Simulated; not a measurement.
# Cr2, PBE: a self-consistent calculation at fixed positions

Program: an electronic-structure code (development build), plane waves with its own PAW datasets. The cell is a known structure type with other elements put in, at an estimated volume. It was generated, and needn't be a real material.

## Input

Lengths are in Å, energies in eV and positions fractional. Keys for the starting density, mixing and convergence are left out.

```yaml
crystal:
  lattice:
    - [-3.08932, 3.064972, 2.554482]
    - [1.54972, -1.543019, 1.296179]
    - [1.554155, 1.552514, -1.290034]
  atoms:
    - { symbol: Cr, position: [0.494209, 0.997536, 0.086715], spin: 2.54, spin_axis: [0.0, 0.0, 1.0] }
    - { symbol: Cr, position: [0.994209, 0.997536, 0.086715], spin: 2.54, spin_axis: [0.86603, 0.0, 0.5] }
kpoints:
  mp_grid: { grid: [5, 9, 8], shift: [0.5, 0.5, 0.0] }
magnetization:
  noncollinear: true
  spin_orbit: false
scf:
  occupations: { method: fermi_dirac }
hamiltonian:
  pseudopotentials: { kind: paw }
  xc: pbe
basis:
  ecutwfc: 420
```

## Result

The moments were held by a constraint that the input above leaves out: spin_locking {"lock_directions": true}.

- Free energy: -6754.9758 eV per cell, -3377.4879 eV per atom (its zero depends on the PAW datasets)
- Energy extrapolated to zero smearing: -6754.9342 eV per cell
- Valence electrons: 28
- k-points at the start of the run: 181
- Spin: spinor wavefunctions, with every site's spin moment under 0.01 μB

Electrons near each atom are the smooth valence density's integral over a sphere (radii in Å: Cr 1.40). The spheres may overlap, only waves up to 11 Å⁻¹ are summed, and the values aren't ionic charges.

| Atom | Electrons |
|---|---|
| Cr 1 | 13.80 |
| Cr 2 | 13.80 |

Long-wave Fourier components of the smooth valence density, as its integral over the cell times exp(-iG·r), in electrons:

| h k l | d, Å | Re | Im |
|---|---|---|---|
| 0 0 1 | 2.195 | 12.4 | -7.49 |
| 2 -1 0 | 2.181 | 14.3 | 0.82 |
| 0 1 0 | 1.985 | 12.9 | 0.20 |
| 0 1 -1 | 1.984 | 10.9 | 6.87 |
| 2 0 -1 | 1.977 | 10.5 | 7.45 |
| 2 0 0 | 1.968 | 12.8 | 0.93 |
| 2 -1 -1 | 1.552 | 7.73 | 5.31 |
| 2 -1 1 | 1.542 | 8.21 | -4.35 |
| 2 1 -1 | 1.287 | 5.31 | 3.90 |
| 2 0 -2 | 1.223 | 2.37 | 5.47 |
| 0 1 1 | 1.223 | 5.15 | -3.01 |
| 0 1 -2 | 1.222 | 2.68 | 5.32 |
| 2 -2 0 | 1.222 | 5.94 | 0.25 |
| 2 -2 1 | 1.219 | 5.19 | -2.85 |
